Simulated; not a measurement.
# PBO4, PBE: a self-consistent calculation at fixed positions

Program: an electronic-structure code (development build), plane waves with its own PAW datasets. The cell is strained, with displaced atoms. It was generated, and needn't be a real material.

## Input

Lengths are in Å, energies in eV and positions fractional. Keys for the starting density, mixing and convergence are left out.

```yaml
crystal:
  lattice:
    - [0.001467, 4.342442, 0.005421]
    - [4.33908, 0.001467, -0.034653]
    - [2.196831, 2.1678, -3.326333]
  atoms:
    - { symbol: P, position: [0.99339, 0.998145, 0.001324] }
    - { symbol: B, position: [0.747878, 0.259955, 0.486534] }
    - { symbol: O, position: [0.39096, 0.324549, 0.7283] }
    - { symbol: O, position: [0.735338, 0.07224, 0.314258] }
    - { symbol: O, position: [0.864649, 0.987941, 0.736175] }
    - { symbol: O, position: [0.053353, 0.605054, 0.264092] }
kpoints:
  mp_grid: { grid: [5, 5, 5], shift: [0.0, 0.5, 0.0] }
magnetization:
  spin_polarized: false
scf:
  occupations: { method: fermi_dirac }
  lower_state_search: "off"
hamiltonian:
  pseudopotentials: { kind: paw }
  xc: pbe
basis:
  ecutwfc: 420
```

## Result

- Free energy: -3183.9096 eV per cell, -530.6516 eV per atom (its zero depends on the PAW datasets)
- Energy extrapolated to zero smearing: -3183.9096 eV per cell
- Valence electrons: 32
- k-points at the start of the run: 63
- Spin: not polarised

Electrons near each atom are the smooth valence density's integral over a sphere (radii in Å: P 1.39, B 1.15, O 0.95). The spheres may overlap, only waves up to 11 Å⁻¹ are summed, and the values aren't ionic charges.

| Atom | Electrons |
|---|---|
| P 1 | 8.60 |
| B 2 | 4.96 |
| O 3 | 5.86 |
| O 4 | 6.11 |
| O 5 | 5.99 |
| O 6 | 5.89 |

Long-wave Fourier components of the smooth valence density, as its integral over the cell times exp(-iG·r), in electrons:

| h k l | d, Å | Re | Im |
|---|---|---|---|
| 0 1 1 | 3.656 | 5.56 | 5.09 |
| 1 0 0 | 3.636 | 5.68 | 5.37 |
| 1 0 1 | 3.627 | 4.49 | -7.81 |
| 0 1 0 | 3.603 | 5.17 | -4.54 |
| 0 0 1 | 3.311 | -2.80 | 0.20 |
| 1 1 1 | 3.070 | -0.41 | -0.16 |
| 1 -1 0 | 3.068 | 1.15 | 3.74 |
| 1 -1 -1 | 2.265 | 1.02 | -11.9 |
| 1 1 2 | 2.262 | -0.63 | -10.9 |
| 1 1 0 | 2.241 | 1.98 | 12.5 |
| 1 -1 1 | 2.236 | 2.21 | 9.73 |
| 2 0 1 | 2.171 | -7.07 | 0.41 |
| 0 2 1 | 2.169 | -8.65 | -0.53 |
| 0 1 2 | 1.980 | -0.98 | 2.50 |

This state isn't known to be the ground state.
